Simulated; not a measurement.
# Se8Rh3, a composed functional: a self-consistent calculation at fixed positions

Program: an electronic-structure code (development build), plane waves with its own PAW datasets. The cell is strained, with displaced atoms. It was generated, and needn't be a real material.

## Input

Lengths are in Å, energies in eV and positions fractional. Keys for the starting density, mixing and convergence are left out.

```yaml
crystal:
  lattice:
    - [4.188055, 2.428438, 3.359526]
    - [-4.149693, 2.418345, 3.318634]
    - [0.01044, -4.827425, 3.32504]
  atoms:
    - { symbol: Se, position: [0.900689, 0.102885, 0.613397] }
    - { symbol: Se, position: [0.623182, 0.875135, 0.130149] }
    - { symbol: Se, position: [0.113849, 0.617094, 0.908729] }
    - { symbol: Se, position: [0.14902, 0.874904, 0.355587] }
    - { symbol: Se, position: [0.387707, 0.108548, 0.887306] }
    - { symbol: Se, position: [0.858361, 0.346075, 0.11776] }
    - { symbol: Rh, position: [0.49645, 0.509524, 0.009887] }
    - { symbol: Rh, position: [0.997485, 0.493562, 0.494029] }
    - { symbol: Rh, position: [0.514403, 0.980007, 0.484128] }
    - { symbol: Se, position: [0.375855, 0.376733, 0.398062] }
    - { symbol: Se, position: [0.65135, 0.607412, 0.615301] }
kpoints:
  mp_grid: { grid: [3, 3, 3], shift: [0.0, 0.0, 0.0] }
magnetization:
  spin_polarized: false
scf:
  occupations: { method: fermi_dirac }
  lower_state_search: "off"
hamiltonian:
  pseudopotentials: { kind: paw }
  xc: { exchange: { b88: 0.78, rpw86: 0.22 }, correlation: pbe }
basis:
  ecutwfc: 420
```

## Result

- Free energy: -63161.4066 eV per cell, -5741.9461 eV per atom (its zero depends on the PAW datasets)
- Energy extrapolated to zero smearing: -63161.3509 eV per cell
- Valence electrons: 179
- k-points at the start of the run: 14
- Spin: not polarised

Electrons near each atom are the smooth valence density's integral over a sphere (radii in Å: Se 1.40, Rh 1.40). The spheres may overlap, only waves up to 11 Å⁻¹ are summed, and the values aren't ionic charges.

| Atom | Electrons |
|---|---|
| Se 1 | 15.08 |
| Se 2 | 15.37 |
| Se 3 | 15.06 |
| Se 4 | 15.17 |
| Se 5 | 15.06 |
| Se 6 | 15.08 |
| Rh 7 | 16.59 |
| Rh 8 | 16.63 |
| Rh 9 | 16.70 |
| Se 10 | 15.20 |
| Se 11 | 15.33 |

Long-wave Fourier components of the smooth valence density, as its integral over the cell times exp(-iG·r), in electrons:

| h k l | d, Å | Re | Im |
|---|---|---|---|
| 1 0 0 | 5.892 | -14.4 | 2.09 |
| 0 0 1 | 5.860 | -13.3 | -6.92 |
| 0 1 0 | 5.837 | -12.2 | 1.51 |
| 1 0 -1 | 4.186 | -10.6 | -4.62 |
| 0 1 -1 | 4.178 | -12.9 | 2.58 |
| 1 -1 0 | 4.169 | -14.0 | 1.32 |
| 1 1 0 | 4.124 | -11.6 | -3.87 |
| 1 0 1 | 4.124 | -14.3 | 1.61 |
| 0 1 1 | 4.094 | -9.09 | -1.35 |
| 1 1 -1 | 3.413 | 4.47 | 5.64 |
| 1 -1 1 | 3.403 | -1.52 | 4.02 |
| 1 -1 -1 | 3.391 | -7.09 | -6.33 |
| 1 1 1 | 3.334 | 3.56 | -0.69 |
| 2 0 0 | 2.946 | 29.6 | -0.83 |

This state isn't known to be the ground state.
